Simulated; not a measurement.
# Co2Ga3, r2SCAN with spin-orbit coupling: a self-consistent calculation at fixed positions

Program: an electronic-structure code (development build), plane waves with its own PAW datasets. The cell is a known structure type with other elements put in, then strained and with its atoms displaced. It was generated, and needn't be a real material.

## Input

Lengths are in Å, energies in eV and positions fractional. Keys for the starting density, mixing and convergence are left out.

```yaml
crystal:
  lattice:
    - [2.128256, 3.541367, -0.038717]
    - [-2.013921, 3.475355, -0.000504]
    - [-0.046139, -0.02734, 4.857185]
  atoms:
    - { symbol: Co, position: [0.343536, 0.323851, 0.128649], spin: 3, spin_axis: [0.51508, 0.85709, -0.00937] }
    - { symbol: Co, position: [0.679292, 0.669469, 0.862059], spin: 3, spin_axis: [0.51508, 0.85709, -0.00937] }
    - { symbol: Ga, position: [0.957295, 0.028113, 0.009216] }
    - { symbol: Ga, position: [0.344543, 0.322339, 0.632372] }
    - { symbol: Ga, position: [0.66292, 0.66571, 0.38473] }
kpoints:
  mp_grid: { grid: [5, 5, 4], shift: [0.0, 0.0, 0.0] }
magnetization:
  noncollinear: true
  spin_orbit: true
scf:
  occupations: { method: fermi_dirac }
hamiltonian:
  pseudopotentials: { kind: paw_fr }
  xc: r2scan
basis:
  ecutwfc: 500
```

## Result

- Free energy: -21624.2727 eV per cell, -4324.8545 eV per atom (its zero depends on the PAW datasets)
- Energy extrapolated to zero smearing: -21624.2169 eV per cell
- Valence electrons: 73
- k-points at the start of the run: 100
- Spin: spinor wavefunctions
- Total spin moment of the cell: about (0.8, 1.2, 0.0) μB

Electrons near each atom are the smooth valence density's integral over a sphere (radii in Å: Co 1.39, Ga 1.40). The spheres may overlap, only waves up to 11 Å⁻¹ are summed, and the values aren't ionic charges. The spin moments are the program's own, under a smooth weight round each atom that overlaps its neighbours', so an atom can show some of a neighbour's spin and they needn't add up to the total.

| Atom | Electrons | Spin moment (x, y, z), μB |
|---|---|---|
| Co 1 | 17.02 | 0.39, 0.65, -0.01 |
| Co 2 | 17.01 | 0.42, 0.71, -0.01 |
| Ga 3 | 12.37 | -0.01, -0.02, 0.00 |
| Ga 4 | 12.31 | -0.01, -0.02, 0.00 |
| Ga 5 | 12.29 | -0.01, -0.02, 0.00 |

Long-wave Fourier components of the smooth valence density, as its integral over the cell times exp(-iG·r), in electrons:

| h k l | d, Å | Re | Im |
|---|---|---|---|
| 0 0 1 | 4.856 | 15.4 | 0.80 |
| 1 0 0 | 3.616 | -14.7 | 3.89 |
| 0 1 0 | 3.516 | -12.3 | -2.36 |
| 1 1 0 | 3.507 | -14.5 | 1.53 |
| 1 0 -1 | 2.931 | 12.7 | 1.96 |
| 1 0 1 | 2.871 | 1.78 | 1.57 |
| 0 1 1 | 2.862 | 1.62 | -3.57 |
| 1 1 -1 | 2.858 | 1.44 | 4.45 |
| 0 1 -1 | 2.834 | 12.3 | -1.57 |
| 1 1 1 | 2.829 | 10.6 | 0.34 |
| 0 0 2 | 2.428 | 5.93 | -1.10 |
| 1 -1 0 | 2.070 | 40.2 | 0.35 |
| 2 1 0 | 2.064 | 40.2 | -0.04 |
| 1 0 -2 | 2.036 | 35.8 | 1.31 |

This state isn't known to be the ground state.
